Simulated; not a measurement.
# Pr2O12C6H6, LDA: a self-consistent calculation at fixed positions

Program: an electronic-structure code (development build), plane waves with its own PAW datasets. The cell is strained, with displaced atoms. It was generated, and needn't be a real material.

## Input

Lengths are in Å, energies in eV and positions fractional. Keys for the starting density, mixing and convergence are left out.

```yaml
crystal:
  lattice:
    - [0.027608, -0.035616, 4.156286]
    - [-5.442134, -3.104763, -1.394601]
    - [5.550371, -9.553316, 0.11638]
  atoms:
    - { symbol: Pr, position: [0.9639, 0.49633, 0.50033] }
    - { symbol: Pr, position: [0.47975, 0.009785, 0.00198] }
    - { symbol: O, position: [0.576129, 0.201196, 0.194723] }
    - { symbol: O, position: [0.091969, 0.704112, 0.698981] }
    - { symbol: O, position: [0.37903, 0.605534, 0.993373] }
    - { symbol: O, position: [0.846676, 0.111164, 0.50678] }
    - { symbol: O, position: [0.068304, 0.697567, 0.29857] }
    - { symbol: O, position: [0.577233, 0.219129, 0.789276] }
    - { symbol: O, position: [0.438016, 0.367552, 0.359266] }
    - { symbol: O, position: [0.91745, 0.878607, 0.877499] }
    - { symbol: O, position: [0.087343, 0.255771, 0.010851] }
    - { symbol: O, position: [0.602602, 0.759846, 0.495935] }
    - { symbol: O, position: [0.938449, 0.881951, 0.12465] }
    - { symbol: O, position: [0.469904, 0.385174, 0.620041] }
    - { symbol: C, position: [0.393313, 0.260174, 0.272418] }
    - { symbol: C, position: [0.862174, 0.752338, 0.76115] }
    - { symbol: C, position: [0.614374, 0.949743, 0.501352] }
    - { symbol: C, position: [0.139222, 0.467616, 0.012281] }
    - { symbol: C, position: [0.866368, 0.761982, 0.225092] }
    - { symbol: C, position: [0.387855, 0.26309, 0.719561] }
    - { symbol: H, position: [0.117825, 0.249448, 0.239199] }
    - { symbol: H, position: [0.599113, 0.75032, 0.736777] }
    - { symbol: H, position: [0.867496, 0.519758, 0.997674] }
    - { symbol: H, position: [0.351241, 0.010344, 0.500854] }
    - { symbol: H, position: [0.583823, 0.755947, 0.257766] }
    - { symbol: H, position: [0.133239, 0.248282, 0.760679] }
kpoints:
  mp_grid: { grid: [5, 3, 2], shift: [0.0, 0.0, 0.0] }
magnetization:
  spin_polarized: false
scf:
  occupations: { method: cold, width: 0.267 }
  lower_state_search: "off"
hamiltonian:
  pseudopotentials: { kind: paw }
  xc: lda
basis:
  ecutwfc: 420
```

## Result

- Free energy: -21719.3887 eV per cell, -835.3611 eV per atom (its zero depends on the PAW datasets)
- Energy extrapolated to zero smearing: -21719.1142 eV per cell
- Valence electrons: 128
- k-points at the start of the run: 16
- Spin: not polarised

Electrons near each atom are the smooth valence density's integral over a sphere (radii in Å: Pr 1.40, O 0.95, C 1.06, H 0.66). The spheres may overlap, only waves up to 11 Å⁻¹ are summed, and the values aren't ionic charges.

| Atom | Electrons |
|---|---|
| Pr 1 | 10.26 |
| Pr 2 | 10.21 |
| O 3 | 5.95 |
| O 4 | 5.89 |
| O 5 | 6.01 |
| O 6 | 5.94 |
| O 7 | 5.81 |
| O 8 | 6.01 |
| O 9 | 6.08 |
| O 10 | 5.63 |
| O 11 | 5.84 |
| O 12 | 6.02 |
| O 13 | 5.79 |
| O 14 | 5.83 |
| C 15 | 5.96 |
| C 16 | 4.78 |
| C 17 | 5.67 |
| C 18 | 5.43 |
| C 19 | 4.89 |
| C 20 | 5.50 |
| H 21 | 0.76 |
| H 22 | 0.80 |
| H 23 | 0.69 |
| H 24 | 0.72 |
| H 25 | 0.72 |
| H 26 | 0.81 |

Long-wave Fourier components of the smooth valence density, as its integral over the cell times exp(-iG·r), in electrons:

| h k l | d, Å | Re | Im |
|---|---|---|---|
| 0 0 1 | 11.047 | -0.18 | -0.90 |
| 0 1 0 | 6.263 | -0.63 | -1.08 |
| 0 0 2 | 5.523 | 15.1 | -3.36 |
| 0 1 -1 | 5.461 | 16.1 | 0.49 |
| 0 1 1 | 5.436 | 14.4 | -0.56 |
| 0 1 -2 | 4.154 | 2.88 | 1.14 |
| 0 1 2 | 4.131 | -0.71 | -0.20 |
| 1 0 0 | 4.055 | -2.34 | 3.29 |
| 1 0 1 | 3.831 | -0.27 | -10.3 |
| 1 -1 0 | 3.804 | 1.77 | -7.72 |
| 1 0 -1 | 3.783 | 1.92 | -8.72 |
| 0 0 3 | 3.682 | 1.59 | -0.09 |
| 1 -1 1 | 3.621 | 1.80 | 1.20 |
| 1 -1 -1 | 3.573 | 1.87 | 1.98 |

This state isn't known to be the ground state.
